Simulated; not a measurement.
# Tl4Cl4, a composed functional: a self-consistent calculation at fixed positions

Program: an electronic-structure code (development build), plane waves with its own PAW datasets. The cell is a known structure type with other elements put in, then strained and with its atoms displaced. It was generated, and needn't be a real material.

## Input

Lengths are in Å, energies in eV and positions fractional. Keys for the starting density, mixing and convergence are left out.

```yaml
crystal:
  lattice:
    - [4.600669, 0.014267, -0.009723]
    - [0.014267, 4.700277, -0.040025]
    - [-0.023202, -0.095511, 11.082628]
  atoms:
    - { symbol: Tl, position: [0.955153, 0.049336, 0.1212] }
    - { symbol: Tl, position: [0.530652, 0.500966, 0.607848] }
    - { symbol: Tl, position: [0.474862, 0.411048, 0.375161] }
    - { symbol: Tl, position: [0.976449, 0.95886, 0.911415] }
    - { symbol: Cl, position: [0.99973, 0.928216, 0.355332] }
    - { symbol: Cl, position: [0.489523, 0.488042, 0.826995] }
    - { symbol: Cl, position: [0.438732, 0.476993, 0.161439] }
    - { symbol: Cl, position: [0.967332, 0.96581, 0.651733] }
kpoints:
  mp_grid: { grid: [4, 4, 2], shift: [0.0, 0.5, 0.5] }
magnetization:
  spin_polarized: false
scf:
  occupations: { method: gaussian, width: 0.1058 }
  lower_state_search: "off"
hamiltonian:
  pseudopotentials: { kind: paw }
  xc: { exchange: rpw86, correlation: pbe }
basis:
  ecutwfc: 420
```

## Result

- Free energy: -50489.4222 eV per cell, -6311.1778 eV per atom (its zero depends on the PAW datasets)
- Energy extrapolated to zero smearing: -50489.4222 eV per cell
- Valence electrons: 80
- k-points at the start of the run: 16
- Spin: not polarised

Electrons near each atom are the smooth valence density's integral over a sphere (radii in Å: Tl 1.40, Cl 1.28). The spheres may overlap, only waves up to 11 Å⁻¹ are summed, and the values aren't ionic charges.

| Atom | Electrons |
|---|---|
| Tl 1 | 11.42 |
| Tl 2 | 11.32 |
| Tl 3 | 11.36 |
| Tl 4 | 11.36 |
| Cl 5 | 6.19 |
| Cl 6 | 6.22 |
| Cl 7 | 6.26 |
| Cl 8 | 6.17 |

Long-wave Fourier components of the smooth valence density, as its integral over the cell times exp(-iG·r), in electrons:

| h k l | d, Å | Re | Im |
|---|---|---|---|
| 0 0 1 | 11.081 | -0.37 | -2.48 |
| 0 0 2 | 5.541 | -1.80 | -1.10 |
| 0 1 0 | 4.700 | 0.14 | -3.25 |
| 1 0 0 | 4.601 | 0.11 | 3.16 |
| 0 1 -1 | 4.354 | 22.2 | 2.23 |
| 0 1 1 | 4.300 | 9.80 | -0.54 |
| 1 0 -1 | 4.255 | 19.9 | 1.84 |
| 1 0 1 | 4.243 | 13.5 | -0.08 |
| 0 0 3 | 3.694 | 2.81 | 1.94 |
| 0 1 -2 | 3.615 | 5.30 | 0.05 |
| 0 1 2 | 3.554 | 2.76 | 0.82 |
| 1 0 -2 | 3.547 | 0.29 | 2.20 |
| 1 0 2 | 3.532 | 7.40 | 0.93 |
| 1 1 0 | 3.298 | 42.5 | 12.3 |

This state isn't known to be the ground state.
